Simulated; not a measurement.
# Ca2Ag2, PBEsol: a self-consistent calculation at fixed positions

Program: an electronic-structure code (development build), plane waves with its own PAW datasets. The cell is a crystal's, with a point defect. It was generated, and needn't be a real material.

## Input

Lengths are in Å, energies in eV and positions fractional. Keys for the starting density, mixing and convergence are left out.

```yaml
crystal:
  lattice:
    - [4.149536, 0.034463, -0.065612]
    - [2.026283, -5.935634, 0.1095]
    - [0.074779, 0.115283, -4.70758]
  atoms:
    - { symbol: Ca, position: [0.369128, 0.205623, 0.042687] }
    - { symbol: Ag, position: [0.584816, 0.938892, 0.462624] }
    - { symbol: Ca, position: [0.144965, 0.700425, 0.985194] }
    - { symbol: Ag, position: [0.784737, 0.329874, 0.448618] }
kpoints:
  mp_grid: { grid: [5, 3, 4], shift: [0.0, 0.5, 0.5] }
magnetization:
  spin_polarized: false
scf:
  occupations: { method: gaussian, width: 0.0273 }
  lower_state_search: "off"
hamiltonian:
  pseudopotentials: { kind: paw }
  xc: pbesol
basis:
  ecutwfc: 420
```

## Result

- Free energy: -18631.1962 eV per cell, -4657.7990 eV per atom (its zero depends on the PAW datasets)
- Energy extrapolated to zero smearing: -18631.1961 eV per cell
- Valence electrons: 58
- k-points at the start of the run: 30
- Spin: not polarised

Electrons near each atom are the smooth valence density's integral over a sphere (radii in Å: Ca 1.40, Ag 1.40). The spheres may overlap, only waves up to 11 Å⁻¹ are summed, and the values aren't ionic charges.

| Atom | Electrons |
|---|---|
| Ca 1 | 8.55 |
| Ag 2 | 18.03 |
| Ca 3 | 8.33 |
| Ag 4 | 17.97 |

Long-wave Fourier components of the smooth valence density, as the integral over the cell of the density times exp(-iG·r), in electrons:

| h k l | d, Å | Re | Im |
|---|---|---|---|
| 0 1 0 | 5.947 | 7.34 | -8.65 |
| 0 0 1 | 4.702 | -16.1 | -10.1 |
| 1 0 0 | 3.935 | -10.1 | 11.8 |
| 1 1 0 | 3.898 | -5.71 | 0.96 |
| 0 1 -1 | 3.777 | -1.69 | 8.48 |
| 0 1 1 | 3.605 | -11.5 | 5.18 |
| 1 0 1 | 3.087 | 12.7 | -23.6 |
| 1 1 1 | 3.021 | -0.54 | 14.6 |
| 1 1 -1 | 2.981 | 3.37 | 11.4 |
| 0 2 0 | 2.974 | -6.84 | 13.1 |
| 1 0 -1 | 2.952 | 2.87 | -28.7 |
| 1 -1 0 | 2.888 | -21.4 | -0.22 |
| 1 2 0 | 2.844 | -27.2 | -0.14 |
| 0 2 -1 | 2.569 | -14.4 | -22.3 |

This state isn't known to be the ground state.
